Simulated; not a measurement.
# Mn2S4Rb4, a composed functional: a self-consistent calculation at fixed positions

Program: an electronic-structure code (development build), plane waves with its own PAW datasets. The cell is a known structure type with other elements put in, at an estimated volume. It was generated, and needn't be a real material.

## Input

Lengths are in Å, energies in eV and positions fractional. Keys for the starting density, mixing and convergence are left out.

```yaml
crystal:
  lattice:
    - [0.0, 0.0, 6.241792]
    - [7.385245, 0.0, 0.0]
    - [3.692622, 6.705498, -3.120896]
  atoms:
    - { symbol: Mn, position: [0.25, 0.0, 0.0] }
    - { symbol: Mn, position: [0.75, 0.0, 0.0] }
    - { symbol: S, position: [0.9047, 0.2732, 0.8094] }
    - { symbol: S, position: [0.0953, 0.7268, 0.1906] }
    - { symbol: S, position: [0.5953, 0.0826, 0.1906] }
    - { symbol: S, position: [0.4047, 0.9174, 0.8094] }
    - { symbol: Rb, position: [0.1504, 0.1924, 0.3008] }
    - { symbol: Rb, position: [0.8496, 0.8076, 0.6992] }
    - { symbol: Rb, position: [0.3496, 0.4932, 0.6992] }
    - { symbol: Rb, position: [0.6504, 0.5068, 0.3008] }
kpoints:
  mp_grid: { grid: [3, 3, 3], shift: [0.0, 0.0, 0.0] }
magnetization:
  spin_polarized: false
scf:
  occupations: { method: fermi_dirac }
  lower_state_search: "off"
hamiltonian:
  pseudopotentials: { kind: paw }
  xc: { exchange: { b88: 0.24, slater: 0.76 }, correlation: lda }
basis:
  ecutwfc: 420
```

## Result

- Free energy: -24089.4965 eV per cell, -2408.9496 eV per atom (its zero depends on the PAW datasets)
- Energy extrapolated to zero smearing: -24089.2914 eV per cell
- Valence electrons: 90
- k-points at the start of the run: 8
- Spin: not polarised

Electrons near each atom are the smooth valence density's integral over a sphere (radii in Å: Mn 1.40, S 1.32, Rb 1.40). The spheres may overlap, only waves up to 11 Å⁻¹ are summed, and the values aren't ionic charges.

| Atom | Electrons |
|---|---|
| Mn 1 | 14.38 |
| Mn 2 | 14.38 |
| S 3 | 5.27 |
| S 4 | 5.27 |
| S 5 | 5.27 |
| S 6 | 5.27 |
| Rb 7 | 7.45 |
| Rb 8 | 7.45 |
| Rb 9 | 7.45 |
| Rb 10 | 7.45 |

Long-wave Fourier components of the smooth valence density, as its integral over the cell times exp(-iG·r), in electrons:

| h k l | d, Å | Re | Im |
|---|---|---|---|
| 0 0 1 | 6.705 | 26.0 | 0.00 |
| 0 1 1 | 6.469 | 25.5 | 0.00 |
| 0 1 0 | 6.469 | 25.5 | 0.00 |
| 1 1 1 | 3.885 | -4.56 | 0.00 |
| 1 -1 0 | 3.885 | 4.56 | 0.00 |
| 1 -1 -2 | 3.885 | -4.56 | 0.00 |
| 1 1 -1 | 3.885 | 4.56 | 0.00 |
| 0 1 2 | 3.824 | 33.1 | 0.00 |
| 0 1 -1 | 3.824 | 33.1 | 0.00 |
| 0 2 1 | 3.693 | 5.88 | 0.00 |
| 0 0 2 | 3.353 | -2.62 | 0.00 |
| 0 2 2 | 3.235 | 21.0 | 0.00 |
| 0 2 0 | 3.235 | 21.0 | 0.00 |
| 2 0 -1 | 3.121 | 7.56 | 0.00 |

This state isn't known to be the ground state.
